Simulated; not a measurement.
# Cd2Sb2Ca, r2SCAN +U with spin-orbit coupling: a self-consistent calculation at fixed positions

Program: an electronic-structure code (development build), plane waves with its own PAW datasets. The cell matches entry 7221360 of the Crystallography Open Database, at 0.990 times its volume per atom.

## Input

Lengths are in Å, energies in eV and positions fractional. Keys for the starting density, mixing and convergence are left out.

```yaml
crystal:
  lattice:
    - [2.316527, 4.01234, 0.0]
    - [-2.316527, 4.01234, 0.0]
    - [0.0, 0.0, 7.570941]
  atoms:
    - { symbol: Cd, position: [0.3333, 0.3334, 0.6297] }
    - { symbol: Cd, position: [0.6667, 0.6666, 0.3703] }
    - { symbol: Sb, position: [0.3333, 0.3334, 0.2387] }
    - { symbol: Sb, position: [0.6667, 0.6666, 0.7613] }
    - { symbol: Ca, position: [0.0, 0.0, 0.0] }
kpoints:
  mp_grid: { grid: [5, 5, 3], shift: [0.0, 0.0, 0.5] }
magnetization:
  noncollinear: true
  spin_orbit: true
scf:
  occupations: { method: cold, width: 0.2633 }
hamiltonian:
  pseudopotentials: { kind: paw_fr }
  xc: r2scan
  hubbard:
    projectors: all-electron-ortho-atomic
    sites: [{ species: Cd, l: d, u_eff: 6.57 }]
basis:
  ecutwfc: 500
```

## Result

- Free energy: -31320.7723 eV per cell, -6264.1545 eV per atom (its zero depends on the PAW datasets)
- Energy extrapolated to zero smearing: -31320.7733 eV per cell
- Valence electrons: 80
- k-points at the start of the run: 24
- Spin: spinor wavefunctions, with every site's spin moment under 0.01 μB

Electrons near each atom are the smooth valence density's integral over a sphere (radii in Å: Cd 1.40, Sb 1.40, Ca 1.40). The spheres may overlap, only waves up to 11 Å⁻¹ are summed, and the values aren't ionic charges.

| Atom | Electrons |
|---|---|
| Cd 1 | 18.73 |
| Cd 2 | 18.73 |
| Sb 3 | 13.28 |
| Sb 4 | 13.28 |
| Ca 5 | 8.36 |

Eigenvalues of the Hubbard occupation matrices (spin and orbital together):

- Cd 1 4d: 1.00 1.00 1.00 1.00 1.00 1.00 1.00 1.00 1.00 1.00
- Cd 2 4d: 1.00 1.00 1.00 1.00 1.00 1.00 1.00 1.00 1.00 1.00

Long-wave Fourier components of the smooth valence density, as its integral over the cell times exp(-iG·r), in electrons:

| h k l | d, Å | Re | Im |
|---|---|---|---|
| 0 0 1 | 7.571 | -14.7 | 0.00 |
| 0 1 0 | 4.012 | -19.9 | 0.00 |
| 1 0 0 | 4.012 | -19.9 | 0.00 |
| 1 1 0 | 4.012 | -19.9 | 0.00 |
| 0 0 2 | 3.785 | -16.2 | 0.00 |
| 0 1 1 | 3.545 | 16.9 | 0.00 |
| 0 1 -1 | 3.545 | 14.5 | 0.00 |
| 1 0 1 | 3.545 | 16.9 | 0.00 |
| 1 0 -1 | 3.545 | 14.5 | 0.00 |
| 1 1 1 | 3.545 | 14.5 | 0.00 |
| 1 1 -1 | 3.545 | 16.9 | 0.00 |
| 0 1 2 | 2.753 | -9.82 | 0.00 |
| 0 1 -2 | 2.753 | 38.0 | 0.00 |
| 1 0 2 | 2.753 | -9.84 | 0.00 |

This state isn't known to be the ground state.
